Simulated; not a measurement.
# Tl3ClSe3, PBE: a self-consistent calculation at fixed positions

Program: an electronic-structure code (development build), plane waves with its own PAW datasets. The cell is a slab in vacuum. It was generated, and needn't be a real material.

## Input

Lengths are in Å, energies in eV and positions fractional. Keys for the starting density, mixing and convergence are left out.

```yaml
crystal:
  lattice:
    - [6.211793, 0.0, 0.0]
    - [-1.703581, 5.972037, 0.0]
    - [0.0, 0.0, 17.736119]
  atoms:
    - { symbol: Tl, position: [0.527277, 0.904186, 0.069199] }
    - { symbol: Tl, position: [0.9245, 0.562703, 0.053995] }
    - { symbol: Tl, position: [0.715774, 0.723564, 0.259355] }
    - { symbol: Cl, position: [0.159492, 0.161231, 0.192432] }
    - { symbol: Se, position: [0.836074, 0.166672, 0.189759] }
    - { symbol: Se, position: [0.217945, 0.835862, 0.201477] }
    - { symbol: Se, position: [0.322872, 0.362543, 0.067807] }
kpoints:
  mp_grid: { grid: [3, 3, 1], shift: [0.5, 0.5, 0.0] }
magnetization:
  spin_polarized: false
scf:
  occupations: { method: fermi_dirac }
  lower_state_search: "off"
hamiltonian:
  pseudopotentials: { kind: paw }
  xc: pbe
basis:
  ecutwfc: 420
```

## Result

- Free energy: -51817.1213 eV per cell, -7402.4459 eV per atom (its zero depends on the PAW datasets)
- Energy extrapolated to zero smearing: -51817.0831 eV per cell
- Valence electrons: 94
- k-points at the start of the run: 5
- Spin: not polarised

Electrons near each atom are the smooth valence density's integral over a sphere (radii in Å: Tl 1.40, Cl 1.28, Se 1.40). The spheres may overlap, only waves up to 11 Å⁻¹ are summed, and the values aren't ionic charges.

| Atom | Electrons |
|---|---|
| Tl 1 | 11.19 |
| Tl 2 | 11.14 |
| Tl 3 | 11.15 |
| Cl 4 | 6.53 |
| Se 5 | 15.24 |
| Se 6 | 15.04 |
| Se 7 | 14.82 |

Long-wave Fourier components of the smooth valence density, as its integral over the cell times exp(-iG·r), in electrons:

| h k l | d, Å | Re | Im |
|---|---|---|---|
| 0 0 1 | 17.736 | 50.2 | -64.9 |
| 0 0 2 | 8.868 | -13.1 | -50.1 |
| 1 0 0 | 5.973 | 3.54 | -2.39 |
| 0 1 0 | 5.972 | 5.31 | 4.83 |
| 0 0 3 | 5.912 | -14.7 | -5.31 |
| 1 0 1 | 5.661 | -0.72 | -13.7 |
| 1 0 -1 | 5.661 | -2.62 | -1.26 |
| 0 1 1 | 5.660 | 1.71 | -14.9 |
| 0 1 -1 | 5.660 | -9.32 | 7.32 |
| 1 -1 0 | 4.958 | -1.72 | 6.06 |
| 1 0 2 | 4.954 | -19.7 | -9.38 |
| 1 0 -2 | 4.954 | -2.11 | -5.38 |
| 0 1 2 | 4.954 | -25.5 | -12.2 |
| 0 1 -2 | 4.954 | -12.3 | -3.20 |

This state isn't known to be the ground state.
